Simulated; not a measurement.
# Ba2Sb2Na2, LDA with spin-orbit coupling: a self-consistent calculation at fixed positions

Program: an electronic-structure code (development build), plane waves with its own PAW datasets. The cell is a known structure type with other elements put in, then strained and with its atoms displaced. It was generated, and needn't be a real material.

## Input

Lengths are in Å, energies in eV and positions fractional. Keys for the starting density, mixing and convergence are left out.

```yaml
crystal:
  lattice:
    - [5.111427, -0.034367, -0.041514]
    - [-2.585476, 4.604552, -0.008854]
    - [-0.076397, -0.062921, 9.0792]
  atoms:
    - { symbol: Ba, position: [0.972055, 0.000951, 0.992062] }
    - { symbol: Ba, position: [0.022146, 0.011341, 0.507239] }
    - { symbol: Sb, position: [0.638642, 0.337555, 0.259741] }
    - { symbol: Sb, position: [0.374046, 0.687505, 0.761918] }
    - { symbol: Na, position: [0.323864, 0.677751, 0.249818] }
    - { symbol: Na, position: [0.624497, 0.31079, 0.753476] }
kpoints:
  mp_grid: { grid: [4, 4, 2], shift: [0.5, 0.0, 0.5] }
magnetization:
  noncollinear: true
  spin_orbit: true
scf:
  occupations: { method: fermi_dirac }
hamiltonian:
  pseudopotentials: { kind: paw_fr }
  xc: lda
basis:
  ecutwfc: 420
```

## Result

- Free energy: -27182.7414 eV per cell, -4530.4569 eV per atom (its zero depends on the PAW datasets)
- Energy extrapolated to zero smearing: -27182.7399 eV per cell
- Valence electrons: 68
- k-points at the start of the run: 16
- Spin: spinor wavefunctions, with every site's spin moment under 0.01 μB

Electrons near each atom are the smooth valence density's integral over a sphere (radii in Å: Ba 1.40, Sb 1.40, Na 1.40). The spheres may overlap, only waves up to 11 Å⁻¹ are summed, and the values aren't ionic charges.

| Atom | Electrons |
|---|---|
| Ba 1 | 7.33 |
| Ba 2 | 7.32 |
| Sb 3 | 13.16 |
| Sb 4 | 13.21 |
| Na 5 | 8.36 |
| Na 6 | 8.39 |

Long-wave Fourier components of the smooth valence density, as the integral over the cell of the density times exp(-iG·r), in electrons:

| h k l | d, Å | Re | Im |
|---|---|---|---|
| 0 0 1 | 9.078 | 0.39 | 0.78 |
| 0 1 0 | 4.587 | -5.08 | 0.18 |
| 0 0 2 | 4.539 | -26.9 | 3.57 |
| 1 -1 0 | 4.490 | -4.28 | -0.61 |
| 1 0 0 | 4.439 | -13.1 | -0.60 |
| 0 1 -1 | 4.116 | 6.35 | -1.00 |
| 0 1 1 | 4.072 | -6.26 | 4.11 |
| 1 -1 -1 | 4.038 | 7.85 | 1.27 |
| 1 0 -1 | 4.021 | -4.77 | 2.71 |
| 1 -1 1 | 4.012 | -8.27 | 3.84 |
| 1 0 1 | 3.955 | 4.05 | -1.48 |
| 0 1 -2 | 3.248 | 21.9 | 0.44 |
| 1 0 -2 | 3.208 | 28.2 | 2.85 |
| 1 -1 -2 | 3.205 | 20.9 | 2.52 |

This state isn't known to be the ground state.
